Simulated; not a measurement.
# Al2S8P2, PBE: a self-consistent calculation at fixed positions

Program: an electronic-structure code (development build), plane waves with its own PAW datasets. The cell is a slab in vacuum. It was generated, and needn't be a real material.

## Input

Lengths are in Å, energies in eV and positions fractional. Keys for the starting density, mixing and convergence are left out.

```yaml
crystal:
  lattice:
    - [5.587301, 0.0, 0.0]
    - [0.004778, -8.981649, 0.0]
    - [0.0, 0.0, 15.34498]
  atoms:
    - { symbol: Al, position: [0.505593, 0.502522, 0.141329] }
    - { symbol: S, position: [0.196035, 0.122487, 0.235309] }
    - { symbol: S, position: [0.799982, 0.121105, 0.046426] }
    - { symbol: S, position: [0.197776, 0.880694, 0.047769] }
    - { symbol: S, position: [0.803921, 0.871194, 0.234296] }
    - { symbol: Al, position: [0.997074, 0.001792, 0.139889] }
    - { symbol: S, position: [0.73474, 0.630492, 0.067788] }
    - { symbol: S, position: [0.254889, 0.623462, 0.211964] }
    - { symbol: S, position: [0.742858, 0.367561, 0.212429] }
    - { symbol: S, position: [0.2549, 0.374834, 0.066318] }
    - { symbol: P, position: [0.992105, 0.999514, 0.326022] }
    - { symbol: P, position: [0.990515, 0.505119, 0.139346] }
kpoints:
  mp_grid: { grid: [3, 2, 1], shift: [0.0, 0.0, 0.0] }
magnetization:
  spin_polarized: false
scf:
  occupations: { method: fermi_dirac }
  lower_state_search: "off"
hamiltonian:
  pseudopotentials: { kind: paw }
  xc: pbe
basis:
  ecutwfc: 420
```

## Result

- Free energy: -9803.9445 eV per cell, -816.9954 eV per atom (its zero depends on the PAW datasets)
- Energy extrapolated to zero smearing: -9803.8533 eV per cell
- Valence electrons: 64
- k-points at the start of the run: 4
- Spin: not polarised

Electrons near each atom are the smooth valence density's integral over a sphere (radii in Å: Al 1.40, S 1.32, P 1.39). The spheres may overlap, only waves up to 11 Å⁻¹ are summed, and the values aren't ionic charges.

| Atom | Electrons |
|---|---|
| Al 1 | 3.43 |
| S 2 | 5.45 |
| S 3 | 5.12 |
| S 4 | 5.13 |
| S 5 | 5.45 |
| Al 6 | 3.20 |
| S 7 | 5.49 |
| S 8 | 5.49 |
| S 9 | 5.44 |
| S 10 | 5.40 |
| P 11 | 4.52 |
| P 12 | 5.06 |

Long-wave Fourier components of the smooth valence density, as the integral over the cell of the density times exp(-iG·r), in electrons:

| h k l | d, Å | Re | Im |
|---|---|---|---|
| 0 0 1 | 15.345 | 30.1 | -43.1 |
| 0 1 0 | 8.982 | 0.57 | 0.17 |
| 0 1 1 | 7.752 | -4.59 | 0.10 |
| 0 1 -1 | 7.752 | -4.92 | 0.12 |
| 0 0 2 | 7.673 | -7.93 | -25.7 |
| 0 1 2 | 5.834 | -0.44 | 9.29 |
| 0 1 -2 | 5.834 | -0.95 | -9.36 |
| 1 0 0 | 5.587 | 12.4 | 0.41 |
| 1 0 1 | 5.250 | 3.45 | -8.89 |
| 1 0 -1 | 5.250 | 2.78 | 9.03 |
| 0 0 3 | 5.115 | -2.51 | -2.81 |
| 1 1 0 | 4.745 | 7.52 | 0.11 |
| 1 -1 0 | 4.743 | 7.74 | 0.16 |
| 1 1 1 | 4.534 | 1.59 | -5.03 |

This state isn't known to be the ground state.
